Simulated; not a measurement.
# Ta5As4, r2SCANh: a self-consistent calculation at fixed positions

Program: an electronic-structure code (development build), plane waves with its own PAW datasets. The cell is strained, with displaced atoms. It was generated, and needn't be a real material.

## Input

Lengths are in Å, energies in eV and positions fractional. Keys for the starting density, mixing and convergence are left out.

```yaml
crystal:
  lattice:
    - [0.076228, -0.059036, 3.447699]
    - [5.099623, -5.028864, 1.917056]
    - [4.829179, 4.834647, -1.699293]
  atoms:
    - { symbol: Ta, position: [0.976921, 0.001785, 0.008234] }
    - { symbol: As, position: [0.239913, 0.767235, 0.354935] }
    - { symbol: As, position: [0.030246, 0.66628, 0.772662] }
    - { symbol: As, position: [0.684205, 0.190008, 0.687246] }
    - { symbol: As, position: [0.878562, 0.362241, 0.246156] }
    - { symbol: Ta, position: [0.424974, 0.896886, 0.660157] }
    - { symbol: Ta, position: [0.278692, 0.333836, 0.905624] }
    - { symbol: Ta, position: [0.642918, 0.061427, 0.328754] }
    - { symbol: Ta, position: [0.681865, 0.647407, 0.076215] }
kpoints:
  mp_grid: { grid: [3, 2, 2], shift: [0, 0, 0] }
magnetization:
  spin_polarized: false
scf:
  occupations: { method: fermi_dirac }
hamiltonian:
  pseudopotentials: { kind: paw }
  xc: r2scanh
basis:
  ecutwfc: 500
```

## Result

The hybrid ran on the mesh above. Its free energy and density were then corrected to a 6×3×3 mesh, by adding the change that an r2SCAN run showed between the two meshes.

- Free energy: -69171.7407 eV per cell, -7685.7490 eV per atom (its zero depends on the PAW datasets)
- Valence electrons: 125
- k-points at the start of the run: 8
- Spin: not polarised

Electrons near each atom are the smooth valence density's integral over a sphere (radii in Å: Ta 1.40, As 1.40). The spheres may overlap, only waves up to 11 Å⁻¹ are summed, and the values aren't ionic charges.

| Atom | Electrons |
|---|---|
| Ta 1 | 11.29 |
| As 2 | 14.55 |
| As 3 | 14.66 |
| As 4 | 14.69 |
| As 5 | 14.32 |
| Ta 6 | 11.58 |
| Ta 7 | 11.33 |
| Ta 8 | 11.27 |
| Ta 9 | 11.33 |

Long-wave Fourier components of the smooth valence density, as its integral over the cell times exp(-iG·r), in electrons:

| h k l | d, Å | Re | Im |
|---|---|---|---|
| 0 1 0 | 7.106 | 9.07 | 4.01 |
| 0 0 1 | 6.839 | 7.73 | 1.81 |
| 0 1 1 | 4.958 | -11.3 | -0.33 |
| 0 1 -1 | 4.897 | -12.1 | -6.66 |
| 0 2 0 | 3.553 | -16.6 | -2.67 |
| 0 0 2 | 3.420 | -24.3 | 4.78 |
| 1 1 0 | 3.297 | 8.17 | 6.31 |
| 1 1 -1 | 3.283 | 14.1 | 6.35 |
| 1 0 0 | 3.216 | 6.21 | 7.35 |
| 1 0 -1 | 3.211 | 5.06 | 5.72 |
| 0 2 1 | 3.169 | 18.7 | -8.79 |
| 0 2 -1 | 3.137 | -3.72 | 4.58 |
| 0 1 2 | 3.096 | 2.20 | 1.05 |
| 0 1 -2 | 3.067 | 9.93 | 6.77 |

This state isn't known to be the ground state.
